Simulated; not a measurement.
# Sb4Th2, PBE: a self-consistent calculation at fixed positions

Program: an electronic-structure code (development build), plane waves with its own PAW datasets. The cell matches entry 2310577 of the Crystallography Open Database, at 1.010 times its volume per atom.

## Input

Lengths are in Å, energies in eV and positions fractional. Keys for the starting density, mixing and convergence are left out.

```yaml
crystal:
  lattice:
    - [4.368188, 0.0, 0.0]
    - [0.0, 4.368188, 0.0]
    - [0.0, 0.0, 9.204001]
  atoms:
    - { symbol: Sb, position: [0.0, 0.0, 0.0] }
    - { symbol: Sb, position: [0.5, 0.5, 0.0] }
    - { symbol: Th, position: [0.0, 0.5, 0.275] }
    - { symbol: Th, position: [0.5, 0.0, 0.725] }
    - { symbol: Sb, position: [0.0, 0.5, 0.637] }
    - { symbol: Sb, position: [0.5, 0.0, 0.363] }
kpoints:
  mp_grid: { grid: [4, 4, 2], shift: [0.5, 0.5, 0.0] }
magnetization:
  spin_polarized: false
scf:
  occupations: { method: fermi_dirac }
  lower_state_search: "off"
hamiltonian:
  pseudopotentials: { kind: paw }
  xc: pbe
basis:
  ecutwfc: 420
```

## Result

- Free energy: -52409.9310 eV per cell, -8734.9885 eV per atom (its zero depends on the PAW datasets)
- Energy extrapolated to zero smearing: -52409.8742 eV per cell
- Valence electrons: 84
- k-points at the start of the run: 6
- Spin: not polarised

Electrons near each atom are the smooth valence density's integral over a sphere (radii in Å: Sb 1.40, Th 1.40). The spheres may overlap, only waves up to 11 Å⁻¹ are summed, and the values aren't ionic charges.

| Atom | Electrons |
|---|---|
| Sb 1 | 13.15 |
| Sb 2 | 13.15 |
| Th 3 | 8.52 |
| Th 4 | 8.52 |
| Sb 5 | 13.25 |
| Sb 6 | 13.25 |

Long-wave Fourier components of the smooth valence density, as its integral over the cell times exp(-iG·r), in electrons:

| h k l | d, Å | Re | Im |
|---|---|---|---|
| 0 0 1 | 9.204 | 6.41 | 0.00 |
| 0 0 2 | 4.602 | 6.23 | 0.00 |
| 0 1 1 | 3.946 | 0.00 | -4.75 |
| 0 1 -1 | 3.946 | 0.00 | 4.75 |
| 1 0 1 | 3.946 | 0.00 | 4.75 |
| 1 0 -1 | 3.946 | 0.00 | -4.75 |
| 0 1 2 | 3.168 | 0.00 | 15.9 |
| 0 1 -2 | 3.168 | 0.00 | -15.9 |
| 1 0 2 | 3.168 | 0.00 | -15.9 |
| 1 0 -2 | 3.168 | 0.00 | 15.9 |
| 1 1 0 | 3.089 | -7.93 | 0.00 |
| 1 -1 0 | 3.089 | -7.93 | 0.00 |
| 0 0 3 | 3.068 | 36.9 | 0.00 |
| 1 1 1 | 2.928 | 29.8 | 0.00 |

This state isn't known to be the ground state.
